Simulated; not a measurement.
# InS2Tl, PBEsol: a self-consistent calculation at fixed positions

Program: an electronic-structure code (development build), plane waves with its own PAW datasets. The cell is a crystal's, with a point defect. It was generated, and needn't be a real material.

## Input

Lengths are in Å, energies in eV and positions fractional. Keys for the starting density, mixing and convergence are left out.

```yaml
crystal:
  lattice:
    - [-0.008179, -2.013154, 3.280808]
    - [0.910444, -1.679057, -3.229878]
    - [7.673061, 0.070981, 0.023427]
  atoms:
    - { symbol: In, position: [0.481658, 0.992621, 0.502619] }
    - { symbol: S, position: [0.000714, 0.005929, 0.999655] }
    - { symbol: Tl, position: [0.776539, 0.542239, 0.692198] }
    - { symbol: S, position: [0.219697, 0.458584, 0.318678] }
kpoints:
  mp_grid: { grid: [5, 6, 3], shift: [0.0, 0.5, 0.5] }
magnetization:
  spin_polarized: false
scf:
  occupations: { method: fermi_dirac }
  lower_state_search: "off"
hamiltonian:
  pseudopotentials: { kind: paw }
  xc: pbesol
basis:
  ecutwfc: 420
```

## Result

- Free energy: -18588.9230 eV per cell, -4647.2308 eV per atom (its zero depends on the PAW datasets)
- Energy extrapolated to zero smearing: -18588.8729 eV per cell
- Valence electrons: 38
- k-points at the start of the run: 45
- Spin: not polarised

Electrons near each atom are the smooth valence density's integral over a sphere (radii in Å: In 1.40, S 1.32, Tl 1.40). The spheres may overlap, only waves up to 11 Å⁻¹ are summed, and the values aren't ionic charges.

| Atom | Electrons |
|---|---|
| In 1 | 11.79 |
| S 2 | 4.86 |
| Tl 3 | 11.46 |
| S 4 | 5.20 |

Long-wave Fourier components of the smooth valence density, as the integral over the cell of the density times exp(-iG·r), in electrons:

| h k l | d, Å | Re | Im |
|---|---|---|---|
| 0 0 1 | 7.389 | -12.6 | 6.16 |
| 0 0 2 | 3.694 | 3.88 | -3.21 |
| 1 0 0 | 3.303 | -3.30 | 3.52 |
| 1 -1 0 | 3.254 | -4.19 | -4.91 |
| 0 1 1 | 3.209 | -3.90 | -4.78 |
| 1 0 1 | 3.179 | 0.74 | 0.03 |
| 1 -1 -1 | 3.155 | 0.97 | 1.66 |
| 0 1 0 | 3.129 | 0.91 | 1.43 |
| 1 0 -1 | 2.874 | 17.0 | -0.97 |
| 1 -1 1 | 2.828 | 17.1 | 2.19 |
| 0 1 2 | 2.787 | 16.7 | 1.54 |
| 1 0 2 | 2.646 | -0.22 | -3.93 |
| 1 -1 -2 | 2.643 | 0.29 | 2.70 |
| 0 1 -1 | 2.637 | 0.10 | 2.68 |

This state isn't known to be the ground state.
